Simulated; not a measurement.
# BaCeO3, r2SCAN +U with spin-orbit coupling: a self-consistent calculation at fixed positions

Program: an electronic-structure code (development build), plane waves with its own PAW datasets. The cell is strained, with displaced atoms. It was generated, and needn't be a real material.

## Input

Lengths are in Å, energies in eV and positions fractional. Keys for the starting density, mixing and convergence are left out.

```yaml
crystal:
  lattice:
    - [4.249143, 0.012136, 0.008638]
    - [0.012136, 4.232684, 0.000685]
    - [0.008638, 0.000685, 4.28126]
  atoms:
    - { symbol: Ba, position: [0.99844, 0.999378, 0.003781] }
    - { symbol: Ce, position: [0.48803, 0.503528, 0.499415], spin: 1, spin_axis: [0.00202, 0.00016, 1.0] }
    - { symbol: O, position: [0.506429, 0.490581, 0.000606] }
    - { symbol: O, position: [0.998053, 0.504392, 0.491972] }
    - { symbol: O, position: [0.495067, 0.004761, 0.495518] }
kpoints:
  mp_grid: { grid: [4, 4, 4], shift: [0.5, 0.5, 0.5] }
magnetization:
  noncollinear: true
  spin_orbit: true
scf:
  occupations: { method: fermi_dirac, width: 0.0627 }
hamiltonian:
  pseudopotentials: { kind: paw_fr }
  xc: r2scan
  hubbard:
    projectors: all-electron-ortho-atomic
    sites: [{ species: Ce, l: f, u_eff: 5.92 }]
basis:
  ecutwfc: 500
```

## Result

- Free energy: -14237.9089 eV per cell, -2847.5818 eV per atom (its zero depends on the PAW datasets)
- Energy extrapolated to zero smearing: -14237.9089 eV per cell
- Valence electrons: 40
- k-points at the start of the run: 64
- Spin: spinor wavefunctions, with every site's spin moment under 0.01 μB

Electrons near each atom are the smooth valence density's integral over a sphere (radii in Å: Ba 1.40, Ce 1.40, O 0.95). The spheres may overlap, only waves up to 11 Å⁻¹ are summed, and the values aren't ionic charges.

| Atom | Electrons |
|---|---|
| Ba 1 | 7.35 |
| Ce 2 | 9.91 |
| O 3 | 5.79 |
| O 4 | 5.81 |
| O 5 | 5.81 |

Eigenvalues of the Hubbard occupation matrices (spin and orbital together):

- Ce 2 4f: 0.00 0.00 0.02 0.02 0.02 0.02 0.03 0.03 0.09 0.09 0.10 0.10 0.11 0.11

Long-wave Fourier components of the smooth valence density, as the integral over the cell of the density times exp(-iG·r), in electrons:

| h k l | d, Å | Re | Im |
|---|---|---|---|
| 0 0 1 | 4.281 | -6.93 | -0.61 |
| 1 0 0 | 4.249 | -6.90 | -0.36 |
| 0 1 0 | 4.233 | -6.91 | -0.15 |
| 1 0 1 | 3.022 | 3.40 | 0.50 |
| 0 1 1 | 3.010 | 3.37 | -0.30 |
| 1 0 -1 | 3.010 | 3.35 | 0.81 |
| 0 1 -1 | 3.010 | 3.36 | -0.41 |
| 1 1 0 | 3.007 | 3.35 | 0.44 |
| 1 -1 0 | 2.990 | 3.26 | -0.46 |
| 1 1 1 | 2.464 | 11.0 | 0.12 |
| 1 1 -1 | 2.457 | 11.0 | -0.35 |
| 1 -1 1 | 2.454 | 10.9 | -0.04 |
| 1 -1 -1 | 2.448 | 10.9 | -0.51 |
| 0 0 2 | 2.141 | 13.3 | 0.45 |

This state isn't known to be the ground state. An open f shell has many self-consistent states, and a run often ends in a higher one.
